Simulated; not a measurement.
# Ga5IrYbSi, a composed functional: a self-consistent calculation at fixed positions

Program: an electronic-structure code (development build), plane waves with its own PAW datasets. The cell is a crystal's, with a point defect. It was generated, and needn't be a real material.

## Input

Lengths are in Å, energies in eV and positions fractional. Keys for the starting density, mixing and convergence are left out.

```yaml
crystal:
  lattice:
    - [4.450478, -0.170696, 0.077263]
    - [-0.170696, 4.527555, 0.068295]
    - [0.1238, 0.10943, 7.300505]
  atoms:
    - { symbol: Ga, position: [0.494352, 0.489824, 0.993255] }
    - { symbol: Ir, position: [0.030574, 0.979667, 0.492265] }
    - { symbol: Ga, position: [0.524382, 0.029258, 0.296232] }
    - { symbol: Ga, position: [0.980455, 0.490905, 0.321797] }
    - { symbol: Ga, position: [0.496933, 0.990605, 0.694971] }
    - { symbol: Ga, position: [0.983432, 0.474057, 0.674411] }
    - { symbol: Yb, position: [0.008816, 0.991563, 0.981832] }
    - { symbol: Si, position: [0.607831, 0.452156, 0.550378] }
kpoints:
  mp_grid: { grid: [4, 4, 3], shift: [0.5, 0.0, 0.0] }
magnetization:
  spin_polarized: false
scf:
  occupations: { method: gaussian, width: 0.2018 }
  lower_state_search: standard
hamiltonian:
  pseudopotentials: { kind: paw }
  xc: { exchange: r2scan, correlation: pbesol }
basis:
  ecutwfc: 500
```

## Result

- Free energy: -45396.0073 eV per cell, -5674.5009 eV per atom (its zero depends on the PAW datasets)
- Energy extrapolated to zero smearing: -45395.9723 eV per cell
- Valence electrons: 110
- k-points at the start of the run: 24
- Spin: not polarised

Electrons near each atom are the smooth valence density's integral over a sphere (radii in Å: Ga 1.40, Ir 1.40, Yb 1.40, Si 1.40). The spheres may overlap, only waves up to 11 Å⁻¹ are summed, and the values aren't ionic charges.

| Atom | Electrons |
|---|---|
| Ga 1 | 11.80 |
| Ir 2 | 16.14 |
| Ga 3 | 11.99 |
| Ga 4 | 12.24 |
| Ga 5 | 12.23 |
| Ga 6 | 12.62 |
| Yb 7 | 22.01 |
| Si 8 | 4.01 |

Long-wave Fourier components of the smooth valence density, as its integral over the cell times exp(-iG·r), in electrons:

| h k l | d, Å | Re | Im |
|---|---|---|---|
| 0 0 1 | 7.295 | -2.77 | 2.95 |
| 0 1 0 | 4.516 | 19.9 | -2.36 |
| 1 0 0 | 4.439 | 20.1 | 1.29 |
| 0 1 1 | 3.896 | -0.66 | 1.37 |
| 1 0 1 | 3.854 | -3.60 | -0.97 |
| 0 1 -1 | 3.786 | 1.80 | -0.09 |
| 1 0 -1 | 3.733 | -6.54 | -2.17 |
| 0 0 2 | 3.647 | 12.7 | 3.96 |
| 1 -1 0 | 3.295 | -0.36 | -6.82 |
| 1 1 0 | 3.051 | 1.14 | -2.04 |
| 1 -1 1 | 3.006 | 27.7 | 4.32 |
| 1 -1 -1 | 2.999 | 30.2 | -0.07 |
| 0 1 2 | 2.883 | 12.0 | 7.02 |
| 1 0 2 | 2.869 | 18.9 | 0.05 |

This state isn't known to be the ground state.
